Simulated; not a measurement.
# K2Al2Si2O8, PBE: a self-consistent calculation at fixed positions

Program: an electronic-structure code (development build), plane waves with its own PAW datasets. The cell is a slab in vacuum. It was generated, and needn't be a real material.

## Input

Lengths are in Å, energies in eV and positions fractional. Keys for the starting density, mixing and convergence are left out.

```yaml
crystal:
  lattice:
    - [5.170482, 0.0, 0.0]
    - [-0.018746, -8.739024, 0.0]
    - [0.0, 0.0, 12.155483]
  atoms:
    - { symbol: K, position: [0.911926, 0.263398, 0.067353] }
    - { symbol: K, position: [0.916586, 0.740114, 0.059757] }
    - { symbol: Al, position: [0.922403, 0.06826, 0.307404] }
    - { symbol: Al, position: [0.412507, 0.579531, 0.179066] }
    - { symbol: Si, position: [0.884135, 0.45592, 0.316947] }
    - { symbol: Si, position: [0.406117, 0.945027, 0.1875] }
    - { symbol: O, position: [0.527097, 0.981568, 0.065504] }
    - { symbol: O, position: [0.580926, 0.015345, 0.284737] }
    - { symbol: O, position: [0.139528, 0.011733, 0.207847] }
    - { symbol: O, position: [0.609893, 0.508052, 0.291401] }
    - { symbol: O, position: [0.524473, 0.503062, 0.058139] }
    - { symbol: O, position: [0.105711, 0.496319, 0.215647] }
    - { symbol: O, position: [0.919158, 0.268284, 0.310797] }
    - { symbol: O, position: [0.396097, 0.772934, 0.17495] }
kpoints:
  mp_grid: { grid: [4, 2, 1], shift: [0.0, 0.5, 0.0] }
magnetization:
  spin_polarized: false
scf:
  occupations: { method: fermi_dirac }
  lower_state_search: "off"
hamiltonian:
  pseudopotentials: { kind: paw }
  xc: pbe
basis:
  ecutwfc: 420
```

## Result

- Free energy: -9969.8352 eV per cell, -712.1311 eV per atom (its zero depends on the PAW datasets)
- Energy extrapolated to zero smearing: -9969.7470 eV per cell
- Valence electrons: 80
- k-points at the start of the run: 4
- Spin: not polarised

Electrons near each atom are the smooth valence density's integral over a sphere (radii in Å: K 1.40, Al 1.40, Si 1.40, O 0.95). The spheres may overlap, only waves up to 11 Å⁻¹ are summed, and the values aren't ionic charges.

| Atom | Electrons |
|---|---|
| K 1 | 7.79 |
| K 2 | 7.81 |
| Al 3 | 3.43 |
| Al 4 | 4.49 |
| Si 5 | 6.06 |
| Si 6 | 8.44 |
| O 7 | 5.68 |
| O 8 | 5.84 |
| O 9 | 5.97 |
| O 10 | 5.90 |
| O 11 | 5.60 |
| O 12 | 5.78 |
| O 13 | 5.84 |
| O 14 | 6.02 |

Long-wave Fourier components of the smooth valence density, as the integral over the cell of the density times exp(-iG·r), in electrons:

| h k l | d, Å | Re | Im |
|---|---|---|---|
| 0 0 1 | 12.155 | 27.6 | -56.6 |
| 0 1 0 | 8.739 | -1.24 | 0.32 |
| 0 1 1 | 7.096 | 0.05 | 7.13 |
| 0 1 -1 | 7.096 | 1.65 | 6.91 |
| 0 0 2 | 6.078 | -15.3 | -19.9 |
| 1 0 0 | 5.170 | -0.78 | 7.01 |
| 0 1 2 | 4.990 | 8.81 | -0.55 |
| 0 1 -2 | 4.990 | -11.5 | 5.32 |
| 1 0 1 | 4.758 | 0.12 | 1.25 |
| 1 0 -1 | 4.758 | -3.17 | 0.22 |
| 1 -1 0 | 4.454 | -11.3 | 7.57 |
| 1 1 0 | 4.446 | 2.34 | -15.5 |
| 0 2 0 | 4.370 | 13.2 | 2.35 |
| 1 -1 1 | 4.182 | 5.88 | 10.6 |

This state isn't known to be the ground state.
